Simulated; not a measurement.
# O3CrHo, r2SCAN with spin-orbit coupling: a self-consistent calculation at fixed positions

Program: an electronic-structure code (development build), plane waves with its own PAW datasets. The cell is a known structure type with other elements put in, at an estimated volume. It was generated, and needn't be a real material.

## Input

Lengths are in Å, energies in eV and positions fractional. Keys for the starting density, mixing and convergence are left out.

```yaml
crystal:
  lattice:
    - [3.839055, 0.0, 0.0]
    - [0.0, 3.839055, 0.0]
    - [0.0, 0.0, 3.839055]
  atoms:
    - { symbol: O, position: [0.5, 0.5, 0.0] }
    - { symbol: O, position: [0.0, 0.5, 0.5] }
    - { symbol: O, position: [0.5, 0.0, 0.5] }
    - { symbol: Cr, position: [0.5, 0.5, 0.5], spin: 3, spin_axis: [-0.31788, -0.68913, 0.65119] }
    - { symbol: Ho, position: [0.0, 0.0, 0.0], spin: 4, spin_axis: [-0.31788, -0.68913, 0.65119] }
kpoints:
  mp_grid: { grid: [5, 5, 5], shift: [0.5, 0.5, 0.5] }
magnetization:
  noncollinear: true
  spin_orbit: true
scf:
  occupations: { method: fermi_dirac }
hamiltonian:
  pseudopotentials: { kind: paw_fr }
  xc: r2scan
basis:
  ecutwfc: 500
```

## Result

- Free energy: -16404.9350 eV per cell, -3280.9870 eV per atom (its zero depends on the PAW datasets)
- Energy extrapolated to zero smearing: -16404.8866 eV per cell
- Valence electrons: 53
- k-points at the start of the run: 63
- Spin: spinor wavefunctions
- Total spin moment of the cell: about (-2.1, -4.5, 4.3) μB

Electrons near each atom are the smooth valence density's integral over a sphere (radii in Å: O 0.95, Cr 1.40, Ho 1.40). The spheres may overlap, only waves up to 11 Å⁻¹ are summed, and the values aren't ionic charges. The spin moments are the program's own, under a smooth weight round each atom that overlaps its neighbours', so an atom can show some of a neighbour's spin and they needn't add up to the total.

| Atom | Electrons | Spin moment (x, y, z), μB |
|---|---|---|
| O 1 | 5.78 | -0.10, -0.22, 0.21 |
| O 2 | 5.78 | -0.10, -0.22, 0.21 |
| O 3 | 5.78 | -0.10, -0.22, 0.21 |
| Cr 4 | 14.66 | -0.75, -1.63, 1.54 |
| Ho 5 | 18.56 | -1.16, -2.51, 2.37 |

Long-wave Fourier components of the smooth valence density, as the integral over the cell of the density times exp(-iG·r), in electrons:

| h k l | d, Å | Re | Im |
|---|---|---|---|
| 0 0 1 | 3.839 | -0.28 | 0.00 |
| 0 1 0 | 3.839 | -0.28 | 0.00 |
| 1 0 0 | 3.839 | -0.28 | 0.00 |
| 0 1 1 | 2.715 | 16.9 | 0.00 |
| 0 1 -1 | 2.715 | 16.9 | 0.00 |
| 1 0 1 | 2.715 | 16.9 | 0.00 |
| 1 0 -1 | 2.715 | 16.9 | 0.00 |
| 1 1 0 | 2.715 | 16.9 | 0.00 |
| 1 -1 0 | 2.715 | 16.9 | 0.00 |
| 1 1 1 | 2.216 | 13.6 | 0.00 |
| 1 1 -1 | 2.216 | 13.6 | 0.00 |
| 1 -1 1 | 2.216 | 13.6 | 0.00 |
| 1 -1 -1 | 2.216 | 13.6 | 0.00 |
| 0 0 2 | 1.919 | 23.8 | 0.00 |

A later search on this cell and these settings reached a state 2.7 meV per atom lower, so the state above isn't the ground state. An open f shell has many self-consistent states, and a run often ends in a higher one.
